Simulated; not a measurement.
# O6RuBa2Ho, PBE: a self-consistent calculation at fixed positions

Program: an electronic-structure code (development build), plane waves with its own PAW datasets. The cell is a slab in vacuum. It was generated, and needn't be a real material.

## Input

Lengths are in Å, energies in eV and positions fractional. Keys for the starting density, mixing and convergence are left out.

```yaml
crystal:
  lattice:
    - [5.943493, 0.0, 0.0]
    - [3.025873, 5.214511, 0.0]
    - [0.0, 0.0, 17.254024]
  atoms:
    - { symbol: O, position: [0.030312, 0.52655, 0.238843] }
    - { symbol: O, position: [0.513863, 0.043476, 0.245089] }
    - { symbol: O, position: [0.352574, 0.884498, 0.126979] }
    - { symbol: O, position: [0.86416, 0.386909, 0.107701] }
    - { symbol: O, position: [0.381511, 0.355258, 0.110224] }
    - { symbol: O, position: [0.060159, 0.028463, 0.240816] }
    - { symbol: Ru, position: [0.185704, 0.244012, 0.178197] }
    - { symbol: Ba, position: [0.514543, 0.526165, 0.253479] }
    - { symbol: Ba, position: [0.877631, 0.912785, 0.108283] }
    - { symbol: Ho, position: [0.539497, 0.540493, 0.038269] }
kpoints:
  mp_grid: { grid: [4, 4, 1], shift: [0.5, 0.5, 0.0] }
magnetization:
  spin_polarized: false
scf:
  occupations: { method: fermi_dirac }
  lower_state_search: "off"
hamiltonian:
  pseudopotentials: { kind: paw }
  xc: pbe
basis:
  ecutwfc: 420
```

## Result

- Free energy: -32501.0899 eV per cell, -3250.1090 eV per atom (its zero depends on the PAW datasets)
- Energy extrapolated to zero smearing: -32500.6362 eV per cell
- Valence electrons: 93
- k-points at the start of the run: 8
- Spin: not polarised

Electrons near each atom are the smooth valence density's integral over a sphere (radii in Å: O 0.95, Ru 1.40, Ba 1.40, Ho 1.40). The spheres may overlap, only waves up to 11 Å⁻¹ are summed, and the values aren't ionic charges.

| Atom | Electrons |
|---|---|
| O 1 | 5.59 |
| O 2 | 5.46 |
| O 3 | 5.58 |
| O 4 | 5.65 |
| O 5 | 5.64 |
| O 6 | 5.47 |
| Ru 7 | 15.59 |
| Ba 8 | 7.30 |
| Ba 9 | 7.35 |
| Ho 10 | 19.22 |

Long-wave Fourier components of the smooth valence density, as its integral over the cell times exp(-iG·r), in electrons:

| h k l | d, Å | Re | Im |
|---|---|---|---|
| 0 0 1 | 17.254 | 48.4 | -64.6 |
| 0 0 2 | 8.627 | -14.1 | -48.1 |
| 0 0 3 | 5.751 | -14.5 | -5.60 |
| 0 1 0 | 5.215 | -15.2 | -10.1 |
| 1 1 0 | 5.187 | 5.79 | -13.9 |
| 1 0 0 | 5.141 | -12.3 | -9.20 |
| 0 1 1 | 4.992 | -26.0 | 0.25 |
| 0 1 -1 | 4.992 | -3.38 | -5.18 |
| 1 1 1 | 4.967 | 2.95 | -4.39 |
| 1 1 -1 | 4.967 | 18.1 | -14.9 |
| 1 0 1 | 4.927 | -24.3 | 0.05 |
| 1 0 -1 | 4.927 | -0.89 | -1.14 |
| 0 1 2 | 4.463 | -23.5 | 16.0 |
| 0 1 -2 | 4.463 | -6.04 | 5.56 |

This state isn't known to be the ground state.
